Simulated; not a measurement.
# SmO6C3H3, PBE: a self-consistent calculation at fixed positions

Program: an electronic-structure code (development build), plane waves with its own PAW datasets. The cell is strained, with displaced atoms. It was generated, and needn't be a real material.

## Input

Lengths are in Å, energies in eV and positions fractional. Keys for the starting density, mixing and convergence are left out.

```yaml
crystal:
  lattice:
    - [5.133008, 3.046637, 1.387472]
    - [-5.118345, 3.019319, 1.391834]
    - [-0.016327, -5.998833, 1.237221]
  atoms:
    - { symbol: Sm, position: [0.866641, 0.855214, 0.85701] }
    - { symbol: O, position: [0.957674, 0.565246, 0.970244] }
    - { symbol: O, position: [0.957693, 0.950967, 0.54387] }
    - { symbol: O, position: [0.581054, 0.978046, 0.978599] }
    - { symbol: O, position: [0.279674, 0.52406, 0.272287] }
    - { symbol: O, position: [0.246737, 0.248107, 0.505911] }
    - { symbol: O, position: [0.523688, 0.283164, 0.270585] }
    - { symbol: C, position: [0.220449, 0.675658, 0.220406] }
    - { symbol: C, position: [0.253326, 0.249147, 0.719865] }
    - { symbol: C, position: [0.673335, 0.213205, 0.217304] }
    - { symbol: H, position: [0.476149, 0.982027, 0.469791] }
    - { symbol: H, position: [0.490671, 0.488187, 0.007153] }
    - { symbol: H, position: [0.971273, 0.457579, 0.456141] }
kpoints:
  mp_grid: { grid: [5, 5, 5], shift: [0.5, 0.5, 0.5] }
magnetization:
  spin_polarized: false
scf:
  occupations: { method: fermi_dirac }
  lower_state_search: "off"
hamiltonian:
  pseudopotentials: { kind: paw }
  xc: pbe
basis:
  ecutwfc: 420
```

## Result

- Free energy: -12446.5782 eV per cell, -957.4291 eV per atom (its zero depends on the PAW datasets)
- Energy extrapolated to zero smearing: -12446.2237 eV per cell
- Valence electrons: 67
- k-points at the start of the run: 63
- Spin: not polarised

Electrons near each atom are the smooth valence density's integral over a sphere (radii in Å: Sm 1.40, O 0.95, C 1.06, H 0.66). The spheres may overlap, only waves up to 11 Å⁻¹ are summed, and the values aren't ionic charges.

| Atom | Electrons |
|---|---|
| Sm 1 | 13.59 |
| O 2 | 6.08 |
| O 3 | 5.92 |
| O 4 | 6.17 |
| O 5 | 6.04 |
| O 6 | 5.94 |
| O 7 | 6.01 |
| C 8 | 5.97 |
| C 9 | 5.40 |
| C 10 | 6.16 |
| H 11 | 0.84 |
| H 12 | 0.92 |
| H 13 | 0.89 |

Long-wave Fourier components of the smooth valence density, as its integral over the cell times exp(-iG·r), in electrons:

| h k l | d, Å | Re | Im |
|---|---|---|---|
| 1 0 -1 | 5.202 | 10.1 | -0.35 |
| 0 1 -1 | 5.178 | 10.2 | -0.47 |
| 1 -1 0 | 5.126 | 11.4 | -1.16 |
| 1 0 0 | 3.684 | 4.85 | 0.72 |
| 0 1 0 | 3.683 | 4.21 | 0.24 |
| 0 0 1 | 3.623 | 4.68 | -1.62 |
| 1 1 -1 | 3.051 | -9.14 | 15.3 |
| 1 1 -2 | 3.009 | -5.01 | -2.52 |
| 2 -1 -1 | 2.978 | -4.72 | -0.09 |
| 1 -2 1 | 2.965 | -4.34 | -1.44 |
| 1 -1 -1 | 2.963 | -10.2 | -13.2 |
| 1 -1 1 | 2.955 | -8.55 | 12.3 |
| 2 0 -1 | 2.625 | 13.1 | -1.09 |
| 0 2 -1 | 2.619 | 13.0 | -1.16 |

This state isn't known to be the ground state.
